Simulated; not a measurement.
# SnRh2, r2SCAN: a self-consistent calculation at fixed positions

Program: an electronic-structure code (development build), plane waves with its own PAW datasets. The cell is a known structure type with other elements put in, at an estimated volume. It was generated, and needn't be a real material.

## Input

Lengths are in Å, energies in eV and positions fractional. Keys for the starting density, mixing and convergence are left out.

```yaml
crystal:
  lattice:
    - [3.24568158, 0.0, 0.0]
    - [-1.62284029, 2.810844, 0.0]
    - [0.0, 0.0, 4.68100635]
  atoms:
    - { symbol: Sn, position: [0.0, 0.0, 0.0] }
    - { symbol: Rh, position: [0.3333, 0.6667, 0.7164] }
    - { symbol: Rh, position: [0.6667, 0.3333, 0.2836] }
kpoints:
  mp_grid: { grid: [6, 6, 4], shift: [0.0, 0.0, 0.0] }
magnetization:
  spin_polarized: false
scf:
  occupations: { method: fermi_dirac, width: 0.0231 }
  lower_state_search: "off"
hamiltonian:
  pseudopotentials: { kind: paw }
  xc: r2scan
basis:
  ecutwfc: 500
```

## Result

- Free energy: -18865.3172 eV per cell, -6288.4391 eV per atom (its zero depends on the PAW datasets)
- Energy extrapolated to zero smearing: -18865.3141 eV per cell
- Valence electrons: 48
- k-points at the start of the run: 47
- Spin: not polarised

Electrons near each atom are the smooth valence density's integral over a sphere (radii in Å: Sn 1.40, Rh 1.40). The spheres may overlap, only waves up to 11 Å⁻¹ are summed, and the values aren't ionic charges.

| Atom | Electrons |
|---|---|
| Sn 1 | 13.71 |
| Rh 2 | 16.92 |
| Rh 3 | 16.92 |

Long-wave Fourier components of the smooth valence density, as the integral over the cell of the density times exp(-iG·r), in electrons:

| h k l | d, Å | Re | Im |
|---|---|---|---|
| 0 0 1 | 4.681 | 5.08 | 0.00 |
| 0 1 0 | 2.811 | -2.48 | 0.00 |
| 1 0 0 | 2.811 | -2.48 | 0.00 |
| 1 -1 0 | 2.811 | -2.49 | 0.00 |
| 1 0 1 | 2.410 | 23.0 | 0.00 |
| 1 0 -1 | 2.410 | -6.40 | 0.00 |
| 0 1 1 | 2.410 | -6.40 | 0.00 |
| 0 1 -1 | 2.410 | 23.0 | 0.00 |
| 1 -1 1 | 2.410 | -6.40 | 0.00 |
| 1 -1 -1 | 2.410 | 23.0 | 0.00 |
| 0 0 2 | 2.341 | -9.03 | 0.00 |
| 0 1 2 | 1.799 | 13.5 | 0.00 |
| 0 1 -2 | 1.799 | 5.72 | 0.00 |
| 1 0 2 | 1.799 | 5.72 | 0.00 |

This state isn't known to be the ground state.
